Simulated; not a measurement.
# S2TlCo2, a composed functional: a self-consistent calculation at fixed positions

Program: an electronic-structure code (development build), plane waves with its own PAW datasets. The cell is strained, with displaced atoms. It was generated, and needn't be a real material.

## Input

Lengths are in Å, energies in eV and positions fractional. Keys for the starting density, mixing and convergence are left out.

```yaml
crystal:
  lattice:
    - [0.017158, 3.699253, 0.04228]
    - [3.641994, 0.017158, -0.072843]
    - [1.955713, 1.784992, -6.781664]
  atoms:
    - { symbol: S, position: [0.327241, 0.349263, 0.339273] }
    - { symbol: S, position: [0.67479, 0.663999, 0.733972] }
    - { symbol: Tl, position: [0.009759, 0.924346, 0.986999] }
    - { symbol: Co, position: [0.737199, 0.235737, 0.486855] }
    - { symbol: Co, position: [0.28923, 0.76017, 0.495902] }
kpoints:
  mp_grid: { grid: [5, 5, 3], shift: [0.5, 0.5, 0.0] }
magnetization:
  spin_polarized: false
scf:
  occupations: { method: gaussian, width: 0.091 }
  lower_state_search: "off"
hamiltonian:
  pseudopotentials: { kind: paw }
  xc: { exchange: r2scan, correlation: pbesol }
basis:
  ecutwfc: 500
```

## Result

- Free energy: -23562.1675 eV per cell, -4712.4335 eV per atom (its zero depends on the PAW datasets)
- Energy extrapolated to zero smearing: -23562.1592 eV per cell
- Valence electrons: 59
- k-points at the start of the run: 38
- Spin: not polarised

Electrons near each atom are the smooth valence density's integral over a sphere (radii in Å: S 1.32, Tl 1.40, Co 1.39). The spheres may overlap, only waves up to 11 Å⁻¹ are summed, and the values aren't ionic charges.

| Atom | Electrons |
|---|---|
| S 1 | 5.99 |
| S 2 | 5.41 |
| Tl 3 | 11.18 |
| Co 4 | 17.23 |
| Co 5 | 17.17 |

Long-wave Fourier components of the smooth valence density, as the integral over the cell of the density times exp(-iG·r), in electrons:

| h k l | d, Å | Re | Im |
|---|---|---|---|
| 0 0 1 | 6.761 | -23.7 | -0.04 |
| 1 0 0 | 3.588 | 0.56 | -0.08 |
| 0 1 1 | 3.550 | 0.08 | 5.12 |
| 1 0 1 | 3.547 | 8.81 | 1.04 |
| 0 1 0 | 3.481 | 5.61 | 3.82 |
| 0 0 2 | 3.381 | 29.6 | 6.40 |
| 1 0 -1 | 2.891 | 14.6 | -0.31 |
| 0 1 2 | 2.887 | 12.6 | 2.11 |
| 1 0 2 | 2.828 | 4.85 | -1.46 |
| 0 1 -1 | 2.780 | 8.98 | 3.35 |
| 1 1 1 | 2.607 | -13.6 | 2.04 |
| 1 -1 0 | 2.581 | -14.2 | -0.63 |
| 1 -1 -1 | 2.447 | 25.2 | -6.82 |
| 1 1 2 | 2.442 | 25.5 | 4.00 |

This state isn't known to be the ground state. Spin polarisation was switched off, and a magnetic state may lie much lower.
